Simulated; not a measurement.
# Cr2O2Br2, r2SCAN: a self-consistent calculation at fixed positions

Program: an electronic-structure code (development build), plane waves with its own PAW datasets. The cell is a known structure type with other elements put in, then strained and with its atoms displaced. It was generated, and needn't be a real material.

## Input

Lengths are in Å, energies in eV and positions fractional. Keys for the starting density, mixing and convergence are left out.

```yaml
crystal:
  lattice:
    - [3.670348, -0.073128, -0.013536]
    - [-0.073128, 3.73793, -0.01773]
    - [-0.025673, -0.033629, 7.227139]
  atoms:
    - { symbol: Cr, position: [0.005158, 0.49577, 0.160688] }
    - { symbol: Cr, position: [0.496587, 0.015051, 0.837637] }
    - { symbol: O, position: [0.995109, 0.988425, 0.001104] }
    - { symbol: O, position: [0.507461, 0.510275, 0.002574] }
    - { symbol: Br, position: [0.99492, 0.506147, 0.637915] }
    - { symbol: Br, position: [0.507401, 0.006467, 0.364471] }
kpoints:
  mp_grid: { grid: [5, 5, 3], shift: [0.5, 0.0, 0.0] }
magnetization:
  spin_polarized: false
scf:
  occupations: { method: fermi_dirac, width: 0.0293 }
  lower_state_search: "off"
hamiltonian:
  pseudopotentials: { kind: paw }
  xc: r2scan
basis:
  ecutwfc: 500
```

## Result

- Free energy: -13484.8629 eV per cell, -2247.4772 eV per atom (its zero depends on the PAW datasets)
- Energy extrapolated to zero smearing: -13484.8449 eV per cell
- Valence electrons: 54
- k-points at the start of the run: 38
- Spin: not polarised

Electrons near each atom are the smooth valence density's integral over a sphere (radii in Å: Cr 1.40, O 0.95, Br 1.40). The spheres may overlap, only waves up to 11 Å⁻¹ are summed, and the values aren't ionic charges.

| Atom | Electrons |
|---|---|
| Cr 1 | 12.84 |
| Cr 2 | 12.80 |
| O 3 | 5.56 |
| O 4 | 5.56 |
| Br 5 | 6.07 |
| Br 6 | 6.07 |

Long-wave Fourier components of the smooth valence density, as its integral over the cell times exp(-iG·r), in electrons:

| h k l | d, Å | Re | Im |
|---|---|---|---|
| 0 0 1 | 7.227 | 17.1 | 0.00 |
| 0 1 0 | 3.736 | -0.04 | -0.59 |
| 1 0 0 | 3.668 | 0.00 | 0.13 |
| 0 0 2 | 3.613 | -0.18 | -0.30 |
| 0 1 -1 | 3.332 | -0.52 | -11.4 |
| 0 1 1 | 3.305 | 0.22 | 11.5 |
| 1 0 -1 | 3.281 | 0.17 | 11.3 |
| 1 0 1 | 3.261 | 0.08 | -11.5 |
| 1 -1 0 | 2.671 | -13.4 | -0.74 |
| 0 1 -2 | 2.610 | -0.77 | -18.3 |
| 0 1 2 | 2.585 | 0.59 | 20.0 |
| 1 0 -2 | 2.584 | 0.21 | 19.4 |
| 1 1 0 | 2.567 | -12.8 | 0.82 |
| 1 0 2 | 2.565 | 0.00 | -18.3 |

This state isn't known to be the ground state.
